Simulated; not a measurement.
# Sn2P2Zn2, r2SCAN with spin-orbit coupling: a self-consistent calculation at fixed positions

Program: an electronic-structure code (development build), plane waves with its own PAW datasets. The cell is a known structure type with other elements put in, then strained and with its atoms displaced. It was generated, and needn't be a real material.

## Input

Lengths are in Å, energies in eV and positions fractional. Keys for the starting density, mixing and convergence are left out.

```yaml
crystal:
  lattice:
    - [2.164919, 3.744341, 0.00288]
    - [-2.16066, 3.741882, -0.001721]
    - [0.009637, 0.001402, 9.031467]
  atoms:
    - { symbol: Sn, position: [0.281453, 0.343151, 0.232315] }
    - { symbol: Sn, position: [0.699902, 0.655263, 0.750213] }
    - { symbol: P, position: [0.019742, 0.978732, 0.994271] }
    - { symbol: P, position: [0.002015, 0.042254, 0.522728] }
    - { symbol: Zn, position: [0.306215, 0.373106, 0.754991] }
    - { symbol: Zn, position: [0.674031, 0.654599, 0.246846] }
kpoints:
  mp_grid: { grid: [5, 5, 2], shift: [0.5, 0.0, 0.0] }
magnetization:
  noncollinear: true
  spin_orbit: true
scf:
  occupations: { method: fermi_dirac }
hamiltonian:
  pseudopotentials: { kind: paw_fr }
  xc: r2scan
basis:
  ecutwfc: 500
```

## Result

- Free energy: -20216.2356 eV per cell, -3369.3726 eV per atom (its zero depends on the PAW datasets)
- Energy extrapolated to zero smearing: -20216.1739 eV per cell
- Valence electrons: 62
- k-points at the start of the run: 26
- Spin: spinor wavefunctions, with every site's spin moment under 0.01 μB

Electrons near each atom are the smooth valence density's integral over a sphere (radii in Å: Sn 1.40, P 1.39, Zn 1.40). The spheres may overlap, only waves up to 11 Å⁻¹ are summed, and the values aren't ionic charges.

| Atom | Electrons |
|---|---|
| Sn 1 | 12.31 |
| Sn 2 | 12.29 |
| P 3 | 3.94 |
| P 4 | 3.92 |
| Zn 5 | 11.38 |
| Zn 6 | 11.37 |

Long-wave Fourier components of the smooth valence density, as its integral over the cell times exp(-iG·r), in electrons:

| h k l | d, Å | Re | Im |
|---|---|---|---|
| 0 0 1 | 9.031 | 2.07 | 0.86 |
| 0 0 2 | 4.516 | -34.8 | -2.75 |
| 1 0 0 | 3.747 | -7.23 | -1.09 |
| 0 1 0 | 3.744 | -17.5 | 0.65 |
| 1 1 0 | 3.743 | -16.1 | -1.26 |
| 1 0 1 | 3.463 | -1.28 | -0.94 |
| 0 1 -1 | 3.460 | 0.27 | 0.96 |
| 1 0 -1 | 3.459 | 0.53 | -1.72 |
| 1 1 1 | 3.458 | -3.30 | 3.05 |
| 1 1 -1 | 3.458 | 1.69 | -0.21 |
| 0 1 1 | 3.456 | -1.81 | -0.92 |
| 0 0 3 | 3.010 | -3.87 | 0.51 |
| 1 0 2 | 2.886 | 12.5 | 0.20 |
| 0 1 -2 | 2.884 | 22.9 | -1.66 |

This state isn't known to be the ground state.
